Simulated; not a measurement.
# Na2Gd2S4, PBE +U: a self-consistent calculation at fixed positions

Program: an electronic-structure code (development build), plane waves with its own PAW datasets. The cell is strained, with displaced atoms. It was generated, and needn't be a real material.

## Input

Lengths are in Å, energies in eV and positions fractional. Keys for the starting density, mixing and convergence are left out.

```yaml
crystal:
  lattice:
    - [6.109166, 3.544984, 0.032199]
    - [-2.02308, 3.521932, 0.124745]
    - [-2.106285, 1.36423, 6.723704]
  atoms:
    - { symbol: Na, position: [0.009086, 0.989542, 0.008896] }
    - { symbol: Na, position: [0.495215, 0.517864, 0.999828] }
    - { symbol: Gd, position: [0.259721, 0.249072, 0.5036] }
    - { symbol: Gd, position: [0.744399, 0.754643, 0.506695] }
    - { symbol: S, position: [0.125339, 0.634989, 0.732938] }
    - { symbol: S, position: [0.630729, 0.140935, 0.746] }
    - { symbol: S, position: [0.382704, 0.860201, 0.273871] }
    - { symbol: S, position: [0.868087, 0.357435, 0.259453] }
kpoints:
  mp_grid: { grid: [3, 5, 3], shift: [0.5, 0.0, 0.5] }
magnetization:
  spin_polarized: true
scf:
  occupations: { method: fermi_dirac }
hamiltonian:
  pseudopotentials: { kind: paw }
  xc: pbe
  hubbard:
    projectors: all-electron-ortho-atomic
    sites: [{ species: Gd, l: f, u_eff: 3.73 }]
basis:
  ecutwfc: 420
```

## Result

- Free energy: -25259.7096 eV per cell, -3157.4637 eV per atom (its zero depends on the PAW datasets)
- Energy extrapolated to zero smearing: -25259.7096 eV per cell
- Valence electrons: 78
- k-points at the start of the run: 23
- Spin: collinear
- Total spin moment of the cell: about 0.0 μB

Electrons near each atom are the smooth valence density's integral over a sphere (radii in Å: Na 1.40, Gd 1.40, S 1.32). The spheres may overlap, only waves up to 11 Å⁻¹ are summed, and the values aren't ionic charges. The spin moments are the program's own, from other spheres that don't overlap.

| Atom | Electrons | Spin moment, μB |
|---|---|---|
| Na 1 | 8.24 | 0.00 |
| Na 2 | 8.25 | 0.00 |
| Gd 3 | 15.60 | -6.95 |
| Gd 4 | 15.61 | 6.95 |
| S 5 | 5.37 | 0.01 |
| S 6 | 5.38 | -0.01 |
| S 7 | 5.40 | 0.01 |
| S 8 | 5.34 | -0.01 |

Long-wave Fourier components of the smooth valence density, as its integral over the cell times exp(-iG·r), in electrons:

| h k l | d, Å | Re | Im |
|---|---|---|---|
| 1 0 0 | 6.966 | -1.71 | -0.20 |
| 0 0 1 | 6.657 | -16.5 | 0.58 |
| 1 0 -1 | 5.268 | 1.49 | -0.01 |
| 1 0 1 | 4.458 | 1.27 | -0.31 |
| 0 1 1 | 3.948 | -0.62 | 0.27 |
| 0 1 0 | 3.815 | 0.40 | 1.15 |
| 1 -1 -1 | 3.487 | -9.13 | -0.21 |
| 2 0 0 | 3.483 | -9.30 | 0.20 |
| 1 1 0 | 3.436 | -7.58 | 0.06 |
| 1 1 1 | 3.385 | 23.6 | -1.94 |
| 0 0 2 | 3.329 | 23.9 | -1.74 |
| 2 0 -1 | 3.320 | 23.5 | 0.18 |
| 1 -1 0 | 3.263 | 23.5 | 0.37 |
| 1 0 -2 | 3.218 | -1.42 | 0.49 |

This state isn't known to be the ground state.
